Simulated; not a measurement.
# Mo24Pt8, a composed functional: a self-consistent calculation at fixed positions

Program: an electronic-structure code (development build), plane waves with its own PAW datasets. The cell is disordered. It was generated, and needn't be a real material.

## Input

Lengths are in Å, energies in eV and positions fractional. Keys for the starting density, mixing and convergence are left out.

```yaml
crystal:
  lattice:
    - [8.82819, 0.335702, 0.855522]
    - [0.245646, 6.955986, -0.920017]
    - [-0.283616, 0.502042, 8.069995]
  atoms:
    - { symbol: Mo, position: [0.609235, 0.855523, 0.924234] }
    - { symbol: Mo, position: [0.171416, 0.506262, 0.395618] }
    - { symbol: Mo, position: [0.386212, 0.149792, 0.408073] }
    - { symbol: Mo, position: [0.295147, 0.356116, 0.7287] }
    - { symbol: Mo, position: [0.898938, 0.628818, 0.672533] }
    - { symbol: Mo, position: [0.136786, 0.18128, 0.252226] }
    - { symbol: Mo, position: [0.111438, 0.041136, 0.95491] }
    - { symbol: Mo, position: [0.618458, 0.639413, 0.66513] }
    - { symbol: Mo, position: [0.995071, 0.896504, 0.375091] }
    - { symbol: Mo, position: [0.652833, 0.123248, 0.512768] }
    - { symbol: Mo, position: [0.889393, 0.809497, 0.973226] }
    - { symbol: Mo, position: [0.990004, 0.426291, 0.899223] }
    - { symbol: Mo, position: [0.081433, 0.646189, 0.14016] }
    - { symbol: Mo, position: [0.440735, 0.925195, 0.635516] }
    - { symbol: Mo, position: [0.749511, 0.333294, 0.762125] }
    - { symbol: Mo, position: [0.703129, 0.206803, 0.052261] }
    - { symbol: Mo, position: [0.660465, 0.585474, 0.113849] }
    - { symbol: Mo, position: [0.45268, 0.356987, 0.181534] }
    - { symbol: Mo, position: [0.155259, 0.74165, 0.641986] }
    - { symbol: Mo, position: [0.438665, 0.48576, 0.487218] }
    - { symbol: Mo, position: [0.932552, 0.991493, 0.716126] }
    - { symbol: Mo, position: [0.282125, 0.837064, 0.387957] }
    - { symbol: Mo, position: [0.896862, 0.395723, 0.19963] }
    - { symbol: Mo, position: [0.258426, 0.711845, 0.901292] }
    - { symbol: Pt, position: [0.771311, 0.425587, 0.471382] }
    - { symbol: Pt, position: [0.18712, 0.075374, 0.615613] }
    - { symbol: Pt, position: [0.521206, 0.165209, 0.836614] }
    - { symbol: Pt, position: [0.48247, 0.491911, 0.906234] }
    - { symbol: Pt, position: [0.977528, 0.22366, 0.510676] }
    - { symbol: Pt, position: [0.230238, 0.355947, 0.021582] }
    - { symbol: Pt, position: [0.564211, 0.754607, 0.38018] }
    - { symbol: Pt, position: [0.38767, 0.686021, 0.14174] }
kpoints:
  mp_grid: { grid: [2, 3, 3], shift: [0.0, 0.5, 0.0] }
magnetization:
  spin_polarized: false
scf:
  occupations: { method: gaussian, width: 0.0439 }
  lower_state_search: "off"
hamiltonian:
  pseudopotentials: { kind: paw }
  xc: { exchange: r2scan, correlation: pbe }
basis:
  ecutwfc: 500
```

## Result

- Free energy: -219448.6205 eV per cell, -6857.7694 eV per atom (its zero depends on the PAW datasets)
- Energy extrapolated to zero smearing: -219448.6071 eV per cell
- Valence electrons: 480
- k-points at the start of the run: 10
- Spin: not polarised

Electrons near each atom are the smooth valence density's integral over a sphere (radii in Å: Mo 1.40, Pt 1.40). The spheres may overlap, only waves up to 11 Å⁻¹ are summed, and the values aren't ionic charges.

| Atom | Electrons |
|---|---|
| Mo 1 | 13.00 |
| Mo 2 | 13.13 |
| Mo 3 | 13.43 |
| Mo 4 | 13.26 |
| Mo 5 | 13.25 |
| Mo 6 | 13.27 |
| Mo 7 | 12.90 |
| Mo 8 | 13.52 |
| Mo 9 | 12.86 |
| Mo 10 | 12.79 |
| Mo 11 | 12.96 |
| Mo 12 | 13.09 |
| Mo 13 | 13.41 |
| Mo 14 | 13.42 |
| Mo 15 | 13.32 |
| Mo 16 | 12.96 |
| Mo 17 | 13.24 |
| Mo 18 | 13.45 |
| Mo 19 | 13.54 |
| Mo 20 | 13.33 |
| Mo 21 | 13.22 |
| Mo 22 | 13.74 |
| Mo 23 | 13.16 |
| Mo 24 | 13.41 |
| Pt 25 | 17.94 |
| Pt 26 | 18.15 |
| Pt 27 | 17.85 |
| Pt 28 | 18.23 |
| Pt 29 | 17.96 |
| Pt 30 | 17.95 |
| Pt 31 | 17.60 |
| Pt 32 | 18.08 |

Long-wave Fourier components of the smooth valence density, as its integral over the cell times exp(-iG·r), in electrons:

| h k l | d, Å | Re | Im |
|---|---|---|---|
| 1 0 0 | 8.839 | -13.7 | -29.5 |
| 0 0 1 | 8.052 | -9.67 | 21.5 |
| 0 1 0 | 6.989 | -38.2 | -11.3 |
| 1 0 1 | 6.165 | -24.3 | 0.34 |
| 1 0 -1 | 5.760 | 9.28 | 2.24 |
| 1 1 0 | 5.663 | 26.3 | -23.5 |
| 0 1 -1 | 5.484 | -37.6 | -17.6 |
| 1 -1 0 | 5.318 | 10.7 | -1.90 |
| 0 1 1 | 5.093 | -23.4 | 27.6 |
| 1 1 -1 | 4.669 | 11.5 | 43.2 |
| 1 -1 1 | 4.652 | 32.8 | 15.3 |
| 1 1 1 | 4.596 | -16.4 | 37.3 |
| 2 0 0 | 4.420 | 19.5 | -15.0 |
| 1 -1 -1 | 4.251 | -6.78 | 11.8 |

This state isn't known to be the ground state.
